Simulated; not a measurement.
# B5As5, a composed functional: a self-consistent calculation at fixed positions

Program: an electronic-structure code (development build), plane waves with its own PAW datasets. The cell is a slab in vacuum. It was generated, and needn't be a real material.

## Input

Lengths are in Å, energies in eV and positions fractional. Keys for the starting density, mixing and convergence are left out.

```yaml
crystal:
  lattice:
    - [4.79806, 0.0, 0.0]
    - [-0.088866, -3.405544, 0.0]
    - [0.0, 0.0, 19.394918]
  atoms:
    - { symbol: B, position: [0.224199, 0.749776, 0.039705] }
    - { symbol: B, position: [0.792315, 0.21899, 0.127097] }
    - { symbol: B, position: [0.243472, 0.741766, 0.220826] }
    - { symbol: B, position: [0.748952, 0.255191, 0.30652] }
    - { symbol: B, position: [0.252609, 0.784649, 0.406221] }
    - { symbol: As, position: [0.490577, 0.254407, 0.049011] }
    - { symbol: As, position: [0.008494, 0.755835, 0.142622] }
    - { symbol: As, position: [0.514516, 0.270011, 0.217456] }
    - { symbol: As, position: [0.999974, 0.722614, 0.320204] }
    - { symbol: As, position: [0.515985, 0.345121, 0.397857] }
kpoints:
  mp_grid: { grid: [4, 5, 1], shift: [0.0, 0.5, 0.0] }
magnetization:
  spin_polarized: false
scf:
  occupations: { method: fermi_dirac }
  lower_state_search: "off"
hamiltonian:
  pseudopotentials: { kind: paw }
  xc: { exchange: r2scan, correlation: pbesol }
basis:
  ecutwfc: 500
```

## Result

- Free energy: -25130.9729 eV per cell, -2513.0973 eV per atom (its zero depends on the PAW datasets)
- Energy extrapolated to zero smearing: -25130.8963 eV per cell
- Valence electrons: 90
- k-points at the start of the run: 11
- Spin: not polarised

Electrons near each atom are the smooth valence density's integral over a sphere (radii in Å: B 1.15, As 1.40). The spheres may overlap, only waves up to 11 Å⁻¹ are summed, and the values aren't ionic charges.

| Atom | Electrons |
|---|---|
| B 1 | 2.51 |
| B 2 | 2.99 |
| B 3 | 3.02 |
| B 4 | 2.97 |
| B 5 | 2.65 |
| As 6 | 14.23 |
| As 7 | 14.72 |
| As 8 | 14.44 |
| As 9 | 14.43 |
| As 10 | 14.30 |

Long-wave Fourier components of the smooth valence density, as its integral over the cell times exp(-iG·r), in electrons:

| h k l | d, Å | Re | Im |
|---|---|---|---|
| 0 0 1 | 19.395 | 10.2 | -62.9 |
| 0 0 2 | 9.697 | -10.8 | -3.82 |
| 0 0 3 | 6.465 | 7.41 | -17.5 |
| 0 0 4 | 4.849 | -12.1 | -3.67 |
| 1 0 0 | 4.796 | -11.5 | -1.10 |
| 1 0 1 | 4.656 | -0.38 | -0.02 |
| 1 0 -1 | 4.656 | -1.95 | -3.77 |
| 1 0 2 | 4.299 | -13.3 | -6.14 |
| 1 0 -2 | 4.299 | -11.3 | -0.16 |
| 0 0 5 | 3.879 | 10.6 | -0.17 |
| 1 0 3 | 3.852 | -5.31 | 7.43 |
| 1 0 -3 | 3.852 | -1.99 | -8.41 |
| 1 0 4 | 3.410 | -13.4 | -11.8 |
| 1 0 -4 | 3.410 | -14.7 | 7.68 |

This state isn't known to be the ground state.
